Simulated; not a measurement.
# Co4Sc2Sn2, r2SCAN: a self-consistent calculation at fixed positions

Program: an electronic-structure code (development build), plane waves with its own PAW datasets. The cell is a slab in vacuum. It was generated, and needn't be a real material.

## Input

Lengths are in Å, energies in eV and positions fractional. Keys for the starting density, mixing and convergence are left out.

```yaml
crystal:
  lattice:
    - [4.354196, 0.0, 0.0]
    - [2.189397, 3.74379, 0.0]
    - [0.0, 0.0, 18.775043]
  atoms:
    - { symbol: Co, position: [0.53219, 0.563094, 0.171164] }
    - { symbol: Co, position: [0.783652, 0.911104, 0.35431] }
    - { symbol: Co, position: [0.842524, 0.864794, 0.070988] }
    - { symbol: Co, position: [0.169315, 0.254169, 0.25888] }
    - { symbol: Sc, position: [0.53418, 0.579548, 0.01795] }
    - { symbol: Sc, position: [0.849011, 0.869629, 0.221429] }
    - { symbol: Sn, position: [0.200256, 0.188383, 0.120911] }
    - { symbol: Sn, position: [0.496788, 0.559834, 0.308677] }
kpoints:
  mp_grid: { grid: [5, 5, 1], shift: [0.5, 0.5, 0.0] }
magnetization:
  spin_polarized: false
scf:
  occupations: { method: gaussian, width: 0.0135 }
  lower_state_search: "off"
hamiltonian:
  pseudopotentials: { kind: paw }
  xc: r2scan
basis:
  ecutwfc: 500
```

## Result

- Free energy: -36881.7844 eV per cell, -4610.2231 eV per atom (its zero depends on the PAW datasets)
- Energy extrapolated to zero smearing: -36881.7837 eV per cell
- Valence electrons: 118
- k-points at the start of the run: 13
- Spin: not polarised

Electrons near each atom are the smooth valence density's integral over a sphere (radii in Å: Co 1.39, Sc 1.40, Sn 1.40). The spheres may overlap, only waves up to 11 Å⁻¹ are summed, and the values aren't ionic charges.

| Atom | Electrons |
|---|---|
| Co 1 | 16.81 |
| Co 2 | 16.40 |
| Co 3 | 16.70 |
| Co 4 | 16.80 |
| Sc 5 | 9.42 |
| Sc 6 | 9.94 |
| Sn 7 | 12.52 |
| Sn 8 | 12.54 |

Long-wave Fourier components of the smooth valence density, as its integral over the cell times exp(-iG·r), in electrons:

| h k l | d, Å | Re | Im |
|---|---|---|---|
| 0 0 1 | 18.775 | 29.7 | -86.5 |
| 0 0 2 | 9.387 | -27.9 | -19.1 |
| 0 0 3 | 6.258 | 12.1 | -3.41 |
| 0 0 4 | 4.694 | -3.19 | -22.0 |
| 1 1 0 | 3.769 | -3.67 | 5.23 |
| 1 0 0 | 3.759 | -5.74 | 14.2 |
| 0 0 5 | 3.755 | -6.69 | -0.02 |
| 0 1 0 | 3.744 | 1.17 | 12.9 |
| 1 1 1 | 3.696 | 4.25 | -0.70 |
| 1 1 -1 | 3.696 | 0.27 | -10.7 |
| 1 0 1 | 3.686 | 3.44 | 3.62 |
| 1 0 -1 | 3.686 | -8.06 | -2.73 |
| 0 1 1 | 3.671 | -0.27 | 5.10 |
| 0 1 -1 | 3.671 | -8.48 | 5.08 |

This state isn't known to be the ground state.
